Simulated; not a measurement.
# Au2Sr2Sb2, PBE: a self-consistent calculation at fixed positions

Program: an electronic-structure code (development build), plane waves with its own PAW datasets. The cell is strained, with displaced atoms. It was generated, and needn't be a real material.

## Input

Lengths are in Å, energies in eV and positions fractional. Keys for the starting density, mixing and convergence are left out.

```yaml
crystal:
  lattice:
    - [2.32407, 4.035158, -0.017585]
    - [-2.333116, 4.040381, -0.057679]
    - [0.074628, -0.080881, 8.773171]
  atoms:
    - { symbol: Au, position: [0.909799, 0.010577, 0.976675] }
    - { symbol: Au, position: [0.986993, 0.043348, 0.509398] }
    - { symbol: Sr, position: [0.351463, 0.305424, 0.234786] }
    - { symbol: Sr, position: [0.692396, 0.646024, 0.733104] }
    - { symbol: Sb, position: [0.313963, 0.346634, 0.766756] }
    - { symbol: Sb, position: [0.705354, 0.61947, 0.258625] }
kpoints:
  mp_grid: { grid: [5, 5, 2], shift: [0.0, 0.0, 0.0] }
magnetization:
  spin_polarized: false
scf:
  occupations: { method: fermi_dirac }
  lower_state_search: "off"
hamiltonian:
  pseudopotentials: { kind: paw }
  xc: pbe
basis:
  ecutwfc: 420
```

## Result

- Free energy: -46353.5638 eV per cell, -7725.5940 eV per atom (its zero depends on the PAW datasets)
- Energy extrapolated to zero smearing: -46353.5151 eV per cell
- Valence electrons: 88
- k-points at the start of the run: 26
- Spin: not polarised

Electrons near each atom are the smooth valence density's integral over a sphere (radii in Å: Au 1.40, Sr 1.40, Sb 1.40). The spheres may overlap, only waves up to 11 Å⁻¹ are summed, and the values aren't ionic charges.

| Atom | Electrons |
|---|---|
| Au 1 | 17.70 |
| Au 2 | 17.68 |
| Sr 3 | 8.36 |
| Sr 4 | 8.39 |
| Sb 5 | 13.30 |
| Sb 6 | 13.30 |

Long-wave Fourier components of the smooth valence density, as the integral over the cell of the density times exp(-iG·r), in electrons:

| h k l | d, Å | Re | Im |
|---|---|---|---|
| 0 0 1 | 8.771 | 0.45 | 3.60 |
| 0 0 2 | 4.386 | -6.37 | 3.51 |
| 0 1 0 | 4.037 | 8.20 | -7.26 |
| 1 1 0 | 4.037 | 9.41 | 3.57 |
| 1 0 0 | 4.030 | 13.4 | 10.2 |
| 0 1 -1 | 3.701 | -5.69 | -2.42 |
| 1 1 -1 | 3.693 | 7.28 | 9.61 |
| 1 0 1 | 3.670 | 5.79 | 6.36 |
| 1 0 -1 | 3.655 | -10.9 | 0.92 |
| 1 1 1 | 3.642 | -11.0 | 13.3 |
| 0 1 1 | 3.634 | 6.30 | 3.45 |
| 0 1 -2 | 3.007 | 37.6 | -3.36 |
| 1 1 -2 | 2.998 | 37.5 | 2.63 |
| 1 0 2 | 2.976 | 30.2 | 7.33 |

This state isn't known to be the ground state.
